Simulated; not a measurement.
# Cu2CaS2, PBE: a self-consistent calculation at fixed positions

Program: an electronic-structure code (development build), plane waves with its own PAW datasets. The cell is strained, with displaced atoms. It was generated, and needn't be a real material.

## Input

Lengths are in Å, energies in eV and positions fractional. Keys for the starting density, mixing and convergence are left out.

```yaml
crystal:
  lattice:
    - [2.008052, 3.423897, 0.015175]
    - [-2.032331, 3.437914, 0.015925]
    - [-0.001242, 0.029727, 6.573252]
  atoms:
    - { symbol: Cu, position: [0.323733, 0.342949, 0.382581] }
    - { symbol: Cu, position: [0.67318, 0.661421, 0.619574] }
    - { symbol: Ca, position: [0.002853, 0.005964, 0.007874] }
    - { symbol: S, position: [0.330361, 0.322953, 0.744385] }
    - { symbol: S, position: [0.690683, 0.652155, 0.253868] }
kpoints:
  mp_grid: { grid: [5, 5, 3], shift: [0.5, 0.0, 0.5] }
magnetization:
  spin_polarized: false
scf:
  occupations: { method: fermi_dirac }
  lower_state_search: "off"
hamiltonian:
  pseudopotentials: { kind: paw }
  xc: pbe
basis:
  ecutwfc: 420
```

## Result

- Free energy: -16875.9386 eV per cell, -3375.1877 eV per atom (its zero depends on the PAW datasets)
- Energy extrapolated to zero smearing: -16875.9386 eV per cell
- Valence electrons: 60
- k-points at the start of the run: 38
- Spin: not polarised

Electrons near each atom are the smooth valence density's integral over a sphere (radii in Å: Cu 1.40, Ca 1.40, S 1.32). The spheres may overlap, only waves up to 11 Å⁻¹ are summed, and the values aren't ionic charges.

| Atom | Electrons |
|---|---|
| Cu 1 | 18.51 |
| Cu 2 | 18.49 |
| Ca 3 | 8.46 |
| S 4 | 5.44 |
| S 5 | 5.46 |

Long-wave Fourier components of the smooth valence density, as its integral over the cell times exp(-iG·r), in electrons:

| h k l | d, Å | Re | Im |
|---|---|---|---|
| 0 0 1 | 6.573 | -18.0 | -0.24 |
| 0 1 0 | 3.492 | -13.8 | -0.27 |
| 1 0 0 | 3.471 | -10.6 | -0.06 |
| 1 1 0 | 3.431 | -12.9 | -0.34 |
| 0 0 2 | 3.287 | 2.37 | -0.71 |
| 0 1 1 | 3.090 | 5.41 | 0.01 |
| 0 1 -1 | 3.078 | 29.6 | -0.49 |
| 1 0 1 | 3.075 | 2.81 | -0.71 |
| 1 0 -1 | 3.064 | 28.4 | 1.00 |
| 1 1 1 | 3.053 | 29.3 | -0.98 |
| 1 1 -1 | 3.030 | 3.82 | -0.02 |
| 0 1 2 | 2.399 | 26.6 | -1.04 |
| 1 0 2 | 2.392 | 27.8 | -0.69 |
| 0 1 -2 | 2.388 | -16.6 | 0.40 |

This state isn't known to be the ground state.
